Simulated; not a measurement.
# AgY, a composed functional: a self-consistent calculation at fixed positions

Program: an electronic-structure code (development build), plane waves with its own PAW datasets. The cell matches entry 1509565 of the Crystallography Open Database, at 0.980 times its volume per atom.

## Input

Lengths are in Å, energies in eV and positions fractional. Keys for the starting density, mixing and convergence are left out.

```yaml
crystal:
  lattice:
    - [3.594526, 0.0, 0.0]
    - [0.0, 3.594526, 0.0]
    - [0.0, 0.0, 3.594526]
  atoms:
    - { symbol: Ag, position: [0.0, 0.0, 0.0] }
    - { symbol: "Y", position: [0.5, 0.5, 0.5] }
kpoints:
  mp_grid: { grid: [3, 3, 3], shift: [0, 0, 0] }
magnetization:
  spin_polarized: false
scf:
  occupations: { method: fermi_dirac, width: 0.1301 }
hamiltonian:
  pseudopotentials: { kind: paw }
  xc: { exchange: pbe, correlation: pbe, exx: { coeff: 0.08 } }
basis:
  ecutwfc: 420
```

## Result

The hybrid ran on the mesh above. Its free energy and density were then corrected to a 5×5×5 mesh, by adding the change that a PBE run showed between the two meshes.

- Free energy: -11441.4050 eV per cell, -5720.7025 eV per atom (its zero depends on the PAW datasets)
- Valence electrons: 30
- k-points at the start of the run: 4
- Spin: not polarised

Electrons near each atom are the smooth valence density's integral over a sphere (radii in Å: Ag 1.40, Y 1.40). The spheres may overlap, only waves up to 11 Å⁻¹ are summed, and the values aren't ionic charges.

| Atom | Electrons |
|---|---|
| Ag 1 | 18.17 |
| Y 2 | 8.82 |

Long-wave Fourier components of the smooth valence density, as its integral over the cell times exp(-iG·r), in electrons:

| h k l | d, Å | Re | Im |
|---|---|---|---|
| 0 0 1 | 3.595 | 7.95 | 0.00 |
| 0 1 0 | 3.595 | 7.95 | 0.00 |
| 1 0 0 | 3.595 | 7.95 | 0.00 |
| 0 1 1 | 2.542 | 15.2 | 0.00 |
| 0 1 -1 | 2.542 | 15.2 | 0.00 |
| 1 0 1 | 2.542 | 15.2 | 0.00 |
| 1 0 -1 | 2.542 | 15.2 | 0.00 |
| 1 1 0 | 2.542 | 15.2 | 0.00 |
| 1 -1 0 | 2.542 | 15.2 | 0.00 |
| 1 1 1 | 2.075 | 5.54 | 0.00 |
| 1 1 -1 | 2.075 | 5.54 | 0.00 |
| 1 -1 1 | 2.075 | 5.54 | 0.00 |
| 1 -1 -1 | 2.075 | 5.54 | 0.00 |
| 0 0 2 | 1.797 | 9.28 | 0.00 |

This state isn't known to be the ground state.
